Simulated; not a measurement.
# Ga9Ru3Tm3, a composed functional: a self-consistent calculation at fixed positions

Program: an electronic-structure code (development build), plane waves with its own PAW datasets. The cell is strained, with displaced atoms. It was generated, and needn't be a real material.

## Input

Lengths are in Å, energies in eV and positions fractional. Keys for the starting density, mixing and convergence are left out.

```yaml
crystal:
  lattice:
    - [6.157443, 0.005615, -0.03929]
    - [0.005615, 6.184863, -0.052209]
    - [-0.03929, -0.052209, 6.131612]
  atoms:
    - { symbol: Ga, position: [0.508538, 0.539345, 0.489941] }
    - { symbol: Ga, position: [0.200903, 0.20831, 0.211511] }
    - { symbol: Ga, position: [0.802919, 0.22332, 0.206738] }
    - { symbol: Ga, position: [0.798761, 0.767872, 0.241034] }
    - { symbol: Ga, position: [0.174672, 0.812586, 0.18798] }
    - { symbol: Ga, position: [0.224098, 0.781981, 0.802376] }
    - { symbol: Ga, position: [0.811829, 0.768676, 0.767416] }
    - { symbol: Ga, position: [0.804259, 0.184521, 0.790903] }
    - { symbol: Ga, position: [0.197942, 0.224519, 0.796193] }
    - { symbol: Ru, position: [0.504984, 0.003653, 0.990279] }
    - { symbol: Ru, position: [0.033437, 0.527979, 0.994108] }
    - { symbol: Ru, position: [0.006581, 0.990346, 0.523845] }
    - { symbol: Tm, position: [0.007902, 0.472926, 0.447086] }
    - { symbol: Tm, position: [0.484144, 0.014776, 0.505005] }
    - { symbol: Tm, position: [0.503038, 0.532296, 0.963648] }
kpoints:
  mp_grid: { grid: [3, 3, 3], shift: [0.0, 0.5, 0.0] }
magnetization:
  spin_polarized: false
scf:
  occupations: { method: methfessel_paxton, width: 0.1997 }
  lower_state_search: "off"
hamiltonian:
  pseudopotentials: { kind: paw }
  xc:
    exchange: { pbe: { weight: 1.0, kappa: 1.144, mu: 0.2357 } }
    correlation: lda
basis:
  ecutwfc: 420
```

## Result

- Free energy: -91348.1666 eV per cell, -6089.8778 eV per atom (its zero depends on the PAW datasets)
- Energy extrapolated to zero smearing: -91348.1917 eV per cell
- Valence electrons: 234
- k-points at the start of the run: 14
- Spin: not polarised

Electrons near each atom are the smooth valence density's integral over a sphere (radii in Å: Ga 1.40, Ru 1.40, Tm 1.40). The spheres may overlap, only waves up to 11 Å⁻¹ are summed, and the values aren't ionic charges.

| Atom | Electrons |
|---|---|
| Ga 1 | 12.01 |
| Ga 2 | 12.64 |
| Ga 3 | 12.47 |
| Ga 4 | 12.52 |
| Ga 5 | 12.78 |
| Ga 6 | 12.83 |
| Ga 7 | 12.59 |
| Ga 8 | 12.56 |
| Ga 9 | 12.59 |
| Ru 10 | 15.45 |
| Ru 11 | 15.73 |
| Ru 12 | 15.69 |
| Tm 13 | 21.40 |
| Tm 14 | 21.12 |
| Tm 15 | 21.24 |

Long-wave Fourier components of the smooth valence density, as its integral over the cell times exp(-iG·r), in electrons:

| h k l | d, Å | Re | Im |
|---|---|---|---|
| 0 1 0 | 6.184 | 3.97 | 5.04 |
| 1 0 0 | 6.157 | 11.8 | -5.28 |
| 0 0 1 | 6.131 | 4.95 | 1.44 |
| 0 1 -1 | 4.391 | -12.7 | 0.13 |
| 1 0 -1 | 4.372 | -14.0 | 5.99 |
| 1 1 0 | 4.367 | -15.6 | -5.88 |
| 1 -1 0 | 4.360 | -12.5 | 3.10 |
| 0 1 1 | 4.317 | -19.0 | 10.1 |
| 1 0 1 | 4.317 | -11.5 | -15.2 |
| 1 1 -1 | 3.593 | 16.9 | -5.48 |
| 1 -1 1 | 3.558 | -1.65 | 8.64 |
| 1 -1 -1 | 3.548 | 8.66 | -5.22 |
| 1 1 1 | 3.522 | 11.1 | 13.4 |
| 0 2 0 | 3.092 | 18.2 | -14.1 |

This state isn't known to be the ground state.
